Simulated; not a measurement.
# C3Hf3, a composed functional: a self-consistent calculation at fixed positions

Program: an electronic-structure code (development build), plane waves with its own PAW datasets. The cell is a slab in vacuum. It was generated, and needn't be a real material.

## Input

Lengths are in Å, energies in eV and positions fractional. Keys for the starting density, mixing and convergence are left out.

```yaml
crystal:
  lattice:
    - [4.737702, 0.0, 0.0]
    - [0.045735, -3.284704, 0.0]
    - [0.0, 0.0, 20.59639131]
  atoms:
    - { symbol: C, position: [0.235796, 0.334925, 0.42560474] }
    - { symbol: C, position: [0.796093, 0.784271, 0.50554732] }
    - { symbol: C, position: [0.262835, 0.290617, 0.57863491] }
    - { symbol: Hf, position: [0.74886, 0.231693, 0.41269366] }
    - { symbol: Hf, position: [0.301691, 0.78435, 0.50685371] }
    - { symbol: Hf, position: [0.785868, 0.329814, 0.58730635] }
kpoints:
  mp_grid: { grid: [4, 6, 1], shift: [0.0, 0.0, 0.0] }
magnetization:
  spin_polarized: false
scf:
  occupations: { method: fermi_dirac }
  lower_state_search: "off"
hamiltonian:
  pseudopotentials: { kind: paw }
  xc: { exchange: r2scan, correlation: pbe }
efield:
  axis: 3
  dipole_correction: true
  amplitude: -0.082
basis:
  ecutwfc: 500
```

## Result

- Free energy: -47944.9432 eV per cell, -7990.8239 eV per atom (its zero depends on the PAW datasets)
- Energy extrapolated to zero smearing: -47944.8910 eV per cell
- Valence electrons: 90
- k-points at the start of the run: 14
- Spin: not polarised

Electrons near each atom are the smooth valence density's integral over a sphere (radii in Å: C 1.06, Hf 1.40). The spheres may overlap, only waves up to 11 Å⁻¹ are summed, and the values aren't ionic charges.

| Atom | Electrons |
|---|---|
| C 1 | 3.57 |
| C 2 | 3.77 |
| C 3 | 3.74 |
| Hf 4 | 23.75 |
| Hf 5 | 24.22 |
| Hf 6 | 23.92 |

Long-wave Fourier components of the smooth valence density, as its integral over the cell times exp(-iG·r), in electrons:

| h k l | d, Å | Re | Im |
|---|---|---|---|
| 0 0 1 | 20.596 | -80.6 | 1.35 |
| 0 0 2 | 10.298 | 55.9 | -2.55 |
| 0 0 3 | 6.865 | -24.7 | 3.51 |
| 0 0 4 | 5.149 | -2.90 | -4.21 |
| 1 0 0 | 4.737 | -1.25 | 18.0 |
| 1 0 1 | 4.617 | 3.07 | -10.7 |
| 1 0 -1 | 4.617 | 0.76 | -14.7 |
| 1 0 2 | 4.304 | -5.74 | -4.60 |
| 1 0 -2 | 4.304 | -1.54 | 1.95 |
| 0 0 5 | 4.119 | 19.4 | 4.70 |
| 1 0 3 | 3.899 | 8.50 | 22.5 |
| 1 0 -3 | 3.899 | 3.07 | 15.7 |
| 1 0 4 | 3.486 | -10.6 | -36.8 |
| 1 0 -4 | 3.486 | -4.56 | -32.3 |

This state isn't known to be the ground state.
